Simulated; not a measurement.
# Ni4Sb4Se4, PBE: a self-consistent calculation at fixed positions

Program: an electronic-structure code (development build), plane waves with its own PAW datasets. The cell is a slab in vacuum. It was generated, and needn't be a real material.

## Input

Lengths are in Å, energies in eV and positions fractional. Keys for the starting density, mixing and convergence are left out.

```yaml
crystal:
  lattice:
    - [6.110326, 0.0, 0.0]
    - [-0.003939, -6.11992, 0.0]
    - [0.0, 0.0, 13.667252]
  atoms:
    - { symbol: Ni, position: [0.028556, 0.023586, 0.413012] }
    - { symbol: Ni, position: [0.054838, 0.500011, 0.218906] }
    - { symbol: Ni, position: [0.494819, 0.466162, 0.405798] }
    - { symbol: Ni, position: [0.498201, 0.032925, 0.200396] }
    - { symbol: Sb, position: [0.656562, 0.60417, 0.264116] }
    - { symbol: Sb, position: [0.376716, 0.864031, 0.004066] }
    - { symbol: Sb, position: [0.846567, 0.102907, 0.12907] }
    - { symbol: Sb, position: [0.102287, 0.311858, 0.355712] }
    - { symbol: Se, position: [0.460126, 0.32887, 0.148582] }
    - { symbol: Se, position: [0.617212, 0.125005, 0.362382] }
    - { symbol: Se, position: [0.104188, 0.884275, 0.241036] }
    - { symbol: Se, position: [0.8661, 0.609465, 0.046444] }
kpoints:
  mp_grid: { grid: [3, 3, 1], shift: [0.0, 0.0, 0.0] }
magnetization:
  spin_polarized: false
scf:
  occupations: { method: fermi_dirac }
  lower_state_search: "off"
hamiltonian:
  pseudopotentials: { kind: paw }
  xc: pbe
basis:
  ecutwfc: 420
```

## Result

- Free energy: -71165.5978 eV per cell, -5930.4665 eV per atom (its zero depends on the PAW datasets)
- Energy extrapolated to zero smearing: -71165.4521 eV per cell
- Valence electrons: 196
- k-points at the start of the run: 5
- Spin: not polarised

Electrons near each atom are the smooth valence density's integral over a sphere (radii in Å: Ni 1.38, Sb 1.40, Se 1.40). The spheres may overlap, only waves up to 11 Å⁻¹ are summed, and the values aren't ionic charges.

| Atom | Electrons |
|---|---|
| Ni 1 | 17.90 |
| Ni 2 | 17.81 |
| Ni 3 | 17.58 |
| Ni 4 | 18.29 |
| Sb 5 | 13.15 |
| Sb 6 | 12.76 |
| Sb 7 | 13.07 |
| Sb 8 | 13.70 |
| Se 9 | 15.49 |
| Se 10 | 15.01 |
| Se 11 | 15.09 |
| Se 12 | 14.71 |

Long-wave Fourier components of the smooth valence density, as its integral over the cell times exp(-iG·r), in electrons:

| h k l | d, Å | Re | Im |
|---|---|---|---|
| 0 0 1 | 13.667 | 8.40 | -135 |
| 0 0 2 | 6.834 | -27.9 | 6.49 |
| 0 1 0 | 6.120 | 6.32 | -15.8 |
| 1 0 0 | 6.110 | -3.48 | 3.34 |
| 0 1 1 | 5.585 | -19.2 | 20.8 |
| 0 1 -1 | 5.585 | 18.4 | 25.0 |
| 1 0 1 | 5.578 | -0.41 | 5.61 |
| 1 0 -1 | 5.578 | -6.48 | 4.84 |
| 0 1 2 | 4.559 | 12.2 | 9.05 |
| 0 1 -2 | 4.559 | -7.28 | 7.04 |
| 0 0 3 | 4.556 | 4.56 | -19.1 |
| 1 0 2 | 4.555 | 5.47 | 4.18 |
| 1 0 -2 | 4.555 | -9.45 | 2.17 |
| 1 -1 0 | 4.325 | 0.49 | -18.0 |

This state isn't known to be the ground state.
